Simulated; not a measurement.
# Nd2Bi2, PBE: a self-consistent calculation at fixed positions

Program: an electronic-structure code (development build), plane waves with its own PAW datasets. The cell matches entry 9008686 of the Crystallography Open Database, at 1.035 times its volume per atom.

## Input

Lengths are in Å, energies in eV and positions fractional. Keys for the starting density, mixing and convergence are left out.

```yaml
crystal:
  lattice:
    - [3.24921545, 3.24921545, 6.49843091]
    - [6.49843091, 3.24921545, 3.24921545]
    - [3.24921545, 6.49843091, 3.24921545]
  atoms:
    - { symbol: Nd, position: [0.0, 0.0, 0.0], spin: 3.0 }
    - { symbol: Nd, position: [0.5, 0.5, 0.5], spin: -3.0 }
    - { symbol: Bi, position: [0.25, 0.25, 0.25], spin: 0.0 }
    - { symbol: Bi, position: [0.75, 0.75, 0.75], spin: 0.0 }
kpoints:
  mp_grid: { grid: [5, 5, 5], shift: [0.0, 0.0, 0.0] }
magnetization:
  spin_polarized: true
scf:
  occupations: { method: fermi_dirac, width: 0.0183 }
hamiltonian:
  pseudopotentials: { kind: paw }
  xc: pbe
basis:
  ecutwfc: 420
```

## Result

- Free energy: -39458.6760 eV per cell, -9864.6690 eV per atom (its zero depends on the PAW datasets)
- Energy extrapolated to zero smearing: -39458.6760 eV per cell
- Valence electrons: 58
- k-points at the start of the run: 19
- Spin: collinear
- Total spin moment of the cell: about 0.0 μB

Electrons near each atom are the smooth valence density's integral over a sphere (radii in Å: Nd 1.40, Bi 1.40). The spheres may overlap, only waves up to 11 Å⁻¹ are summed, and the values aren't ionic charges. The spin moments are the program's own, from other spheres that don't overlap.

| Atom | Electrons | Spin moment, μB |
|---|---|---|
| Nd 1 | 11.51 | 3.29 |
| Nd 2 | 11.51 | -3.29 |
| Bi 3 | 13.05 | 0.00 |
| Bi 4 | 13.05 | 0.00 |

Long-wave Fourier components of the smooth valence density, as its integral over the cell times exp(-iG·r), in electrons:

| h k l | d, Å | Re | Im |
|---|---|---|---|
| 0 1 1 | 3.752 | -3.03 | 0.00 |
| 1 0 1 | 3.752 | -3.03 | 0.00 |
| 1 1 0 | 3.752 | -3.03 | 0.00 |
| 2 2 2 | 3.752 | -3.03 | 0.00 |
| 1 1 2 | 3.249 | 31.6 | 0.00 |
| 1 2 1 | 3.249 | 31.6 | 0.00 |
| 2 1 1 | 3.249 | 31.6 | 0.00 |
| 0 1 -1 | 2.297 | 19.7 | 0.00 |
| 1 0 -1 | 2.297 | 19.7 | 0.00 |
| 1 -1 0 | 2.297 | 19.7 | 0.00 |
| 2 3 3 | 2.297 | 19.7 | 0.00 |
| 3 2 3 | 2.297 | 19.7 | 0.00 |
| 3 3 2 | 2.297 | 19.7 | 0.00 |
| 0 0 2 | 1.959 | -2.04 | 0.00 |

This state isn't known to be the ground state. An open f shell has many self-consistent states, and a run often ends in a higher one.
